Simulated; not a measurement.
# B3Pt9Li3, r2SCAN: a self-consistent calculation at fixed positions

Program: an electronic-structure code (development build), plane waves with its own PAW datasets. The cell is a slab in vacuum. It was generated, and needn't be a real material.

## Input

Lengths are in Å, energies in eV and positions fractional. Keys for the starting density, mixing and convergence are left out.

```yaml
crystal:
  lattice:
    - [9.05068, 0.0, 0.0]
    - [4.332677, 7.601533, 0.0]
    - [0.0, 0.0, 18.733265]
  atoms:
    - { symbol: B, position: [0.977702, 0.009693, 0.45373831] }
    - { symbol: B, position: [0.303254, 0.327902, 0.52387995] }
    - { symbol: B, position: [0.659205, 0.646663, 0.53396058] }
    - { symbol: Pt, position: [0.47408, 0.372847, 0.4615527] }
    - { symbol: Pt, position: [0.339309, 0.152394, 0.46293806] }
    - { symbol: Pt, position: [0.160606, 0.515482, 0.46242626] }
    - { symbol: Pt, position: [0.846083, 0.670476, 0.46303628] }
    - { symbol: Pt, position: [0.4948, 0.828263, 0.46205597] }
    - { symbol: Pt, position: [0.649732, 0.505928, 0.45677805] }
    - { symbol: Li, position: [0.334453, 0.63536, 0.53707475] }
    - { symbol: Li, position: [0.679272, 0.985491, 0.54167432] }
    - { symbol: Li, position: [0.969123, 0.336143, 0.52833434] }
    - { symbol: Pt, position: [0.831064, 0.176823, 0.54626169] }
    - { symbol: Pt, position: [0.159686, 0.002452, 0.54387589] }
    - { symbol: Pt, position: [0.999374, 0.796067, 0.5314113] }
kpoints:
  mp_grid: { grid: [3, 3, 1], shift: [0.5, 0.5, 0.0] }
magnetization:
  spin_polarized: false
scf:
  occupations: { method: fermi_dirac }
  lower_state_search: "off"
hamiltonian:
  pseudopotentials: { kind: paw }
  xc: r2scan
efield:
  axis: 3
  dipole_correction: true
basis:
  ecutwfc: 500
```

## Result

- Free energy: -113904.6080 eV per cell, -7593.6405 eV per atom (its zero depends on the PAW datasets)
- Energy extrapolated to zero smearing: -113904.4345 eV per cell
- Valence electrons: 180
- k-points at the start of the run: 5
- Spin: not polarised

Electrons near each atom are the smooth valence density's integral over a sphere (radii in Å: B 1.15, Pt 1.40, Li 1.40). The spheres may overlap, only waves up to 11 Å⁻¹ are summed, and the values aren't ionic charges.

| Atom | Electrons |
|---|---|
| B 1 | 2.29 |
| B 2 | 3.56 |
| B 3 | 2.94 |
| Pt 4 | 17.20 |
| Pt 5 | 17.26 |
| Pt 6 | 17.39 |
| Pt 7 | 17.08 |
| Pt 8 | 17.16 |
| Pt 9 | 17.30 |
| Li 10 | 2.77 |
| Li 11 | 2.59 |
| Li 12 | 2.86 |
| Pt 13 | 16.93 |
| Pt 14 | 16.85 |
| Pt 15 | 17.05 |

Long-wave Fourier components of the smooth valence density, as the integral over the cell of the density times exp(-iG·r), in electrons:

| h k l | d, Å | Re | Im |
|---|---|---|---|
| 0 0 1 | 18.733 | -172 | -10.0 |
| 0 0 2 | 9.367 | 150 | 18.7 |
| 1 0 0 | 7.863 | 0.94 | -2.91 |
| 1 1 0 | 7.690 | 1.28 | 1.51 |
| 0 1 0 | 7.601 | -7.05 | 6.36 |
| 1 0 1 | 7.250 | -1.94 | 17.8 |
| 1 0 -1 | 7.250 | 0.20 | -11.8 |
| 1 1 1 | 7.114 | 0.03 | 11.2 |
| 1 1 -1 | 7.114 | -1.49 | -14.9 |
| 0 1 1 | 7.044 | 9.24 | 8.55 |
| 0 1 -1 | 7.044 | 4.69 | -21.3 |
| 0 0 3 | 6.244 | -117 | -25.1 |
| 1 0 2 | 6.022 | 2.75 | -30.9 |
| 1 0 -2 | 6.022 | -1.28 | 24.2 |

This state isn't known to be the ground state.
